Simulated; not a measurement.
# Ba2H2Cl2, a composed functional: a self-consistent calculation at fixed positions

Program: an electronic-structure code (development build), plane waves with its own PAW datasets. The cell is strained, with displaced atoms. It was generated, and needn't be a real material.

## Input

Lengths are in Å, energies in eV and positions fractional. Keys for the starting density, mixing and convergence are left out.

```yaml
crystal:
  lattice:
    - [4.302634, -0.067035, 0.045373]
    - [-0.067035, 4.364289, 0.003574]
    - [0.074132, 0.00584, 7.128011]
  atoms:
    - { symbol: Ba, position: [0.035762, 0.536032, 0.240558] }
    - { symbol: Ba, position: [0.474761, 0.003852, 0.806001] }
    - { symbol: H, position: [0.002245, 0.972673, 0.007532] }
    - { symbol: H, position: [0.481748, 0.506972, 0.009841] }
    - { symbol: Cl, position: [0.996865, 0.483465, 0.62775] }
    - { symbol: Cl, position: [0.501836, 0.012905, 0.333674] }
kpoints:
  mp_grid: { grid: [4, 4, 3], shift: [0.5, 0.5, 0.0] }
magnetization:
  spin_polarized: false
scf:
  occupations: { method: fermi_dirac }
  lower_state_search: "off"
hamiltonian:
  pseudopotentials: { kind: paw }
  xc: { exchange: r2scan, correlation: pbe }
total_charge: -1
basis:
  ecutwfc: 500
```

## Result

- Free energy: -14128.1927 eV per cell, -2354.6988 eV per atom (its zero depends on the PAW datasets)
- Energy extrapolated to zero smearing: -14128.1535 eV per cell
- Valence electrons: 37
- k-points at the start of the run: 24
- Spin: not polarised

Electrons near each atom are the smooth valence density's integral over a sphere (radii in Å: Ba 1.40, H 0.66, Cl 1.28). The spheres may overlap, only waves up to 11 Å⁻¹ are summed, and the values aren't ionic charges.

| Atom | Electrons |
|---|---|
| Ba 1 | 7.51 |
| Ba 2 | 7.45 |
| H 3 | 0.66 |
| H 4 | 0.66 |
| Cl 5 | 6.35 |
| Cl 6 | 6.34 |

Long-wave Fourier components of the smooth valence density, as its integral over the cell times exp(-iG·r), in electrons:

| h k l | d, Å | Re | Im |
|---|---|---|---|
| 0 0 1 | 7.127 | -2.14 | -1.54 |
| 0 1 0 | 4.363 | 0.07 | 0.41 |
| 1 0 0 | 4.300 | 0.00 | -2.13 |
| 0 1 1 | 3.724 | 3.43 | 2.74 |
| 0 1 -1 | 3.717 | 0.99 | -1.24 |
| 1 0 1 | 3.717 | -2.58 | -2.39 |
| 1 0 -1 | 3.648 | -1.77 | 1.26 |
| 0 0 2 | 3.563 | -8.40 | 1.69 |
| 1 -1 0 | 3.111 | -13.0 | -0.63 |
| 1 1 0 | 3.016 | -11.9 | 1.12 |
| 1 -1 1 | 2.866 | 4.49 | 0.34 |
| 1 -1 -1 | 2.837 | 4.19 | -0.90 |
| 1 1 1 | 2.794 | 6.39 | 0.52 |
| 1 0 2 | 2.773 | 1.12 | -7.14 |

This state isn't known to be the ground state.
